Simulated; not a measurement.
# Nb4O5FK, r2SCAN: a self-consistent calculation at fixed positions

Program: an electronic-structure code (development build), plane waves with its own PAW datasets. The cell is strained, with displaced atoms. It was generated, and needn't be a real material.

## Input

Lengths are in Å, energies in eV and positions fractional. Keys for the starting density, mixing and convergence are left out.

```yaml
crystal:
  lattice:
    - [4.241336, 0.000492, -0.003697]
    - [0.000492, 4.240932, 0.001538]
    - [-0.007453, 0.003101, 8.544416]
  atoms:
    - { symbol: Nb, position: [0.444354, 0.94914, 0.990646] }
    - { symbol: Nb, position: [0.008684, 0.527661, 0.021934] }
    - { symbol: O, position: [0.021706, 0.109051, 0.970815] }
    - { symbol: Nb, position: [0.450984, 0.448816, 0.26272] }
    - { symbol: Nb, position: [0.440716, 0.51096, 0.757968] }
    - { symbol: F, position: [0.44241, 0.4893, 0.51152] }
    - { symbol: O, position: [0.967902, 0.511699, 0.259444] }
    - { symbol: O, position: [0.518406, 0.930723, 0.243848] }
    - { symbol: O, position: [0.970402, 0.500227, 0.742899] }
    - { symbol: O, position: [0.483837, 0.02426, 0.7577] }
    - { symbol: K, position: [0.0169, 0.001875, 0.512633] }
kpoints:
  mp_grid: { grid: [4, 4, 2], shift: [0.5, 0.5, 0.5] }
magnetization:
  spin_polarized: false
scf:
  occupations: { method: fermi_dirac }
  lower_state_search: "off"
hamiltonian:
  pseudopotentials: { kind: paw }
  xc: r2scan
basis:
  ecutwfc: 500
```

## Result

- Free energy: -23457.7112 eV per cell, -2132.5192 eV per atom (its zero depends on the PAW datasets)
- Energy extrapolated to zero smearing: -23457.6592 eV per cell
- Valence electrons: 98
- k-points at the start of the run: 16
- Spin: not polarised

Electrons near each atom are the smooth valence density's integral over a sphere (radii in Å: Nb 1.40, O 0.95, F 0.96, K 1.40). The spheres may overlap, only waves up to 11 Å⁻¹ are summed, and the values aren't ionic charges.

| Atom | Electrons |
|---|---|
| Nb 1 | 11.85 |
| Nb 2 | 11.96 |
| O 3 | 5.89 |
| Nb 4 | 11.41 |
| Nb 5 | 11.53 |
| F 6 | 6.78 |
| O 7 | 5.76 |
| O 8 | 5.71 |
| O 9 | 5.70 |
| O 10 | 5.77 |
| K 11 | 7.84 |

Long-wave Fourier components of the smooth valence density, as the integral over the cell of the density times exp(-iG·r), in electrons:

| h k l | d, Å | Re | Im |
|---|---|---|---|
| 0 0 1 | 8.544 | 13.9 | 1.33 |
| 0 0 2 | 4.272 | -3.48 | 1.11 |
| 1 0 0 | 4.241 | -10.9 | -11.2 |
| 0 1 0 | 4.241 | -14.3 | 0.33 |
| 1 0 -1 | 3.802 | 1.78 | -1.08 |
| 0 1 1 | 3.800 | 5.09 | 4.13 |
| 0 1 -1 | 3.798 | 3.64 | -0.65 |
| 1 0 1 | 3.796 | 6.00 | -1.91 |
| 1 0 -2 | 3.013 | 16.0 | -0.53 |
| 0 1 2 | 3.011 | 17.1 | 2.48 |
| 0 1 -2 | 3.009 | 14.5 | -1.89 |
| 1 0 2 | 3.007 | 17.2 | -5.81 |
| 1 1 0 | 2.999 | -4.42 | -0.83 |
| 1 -1 0 | 2.999 | -3.43 | 4.61 |

This state isn't known to be the ground state.
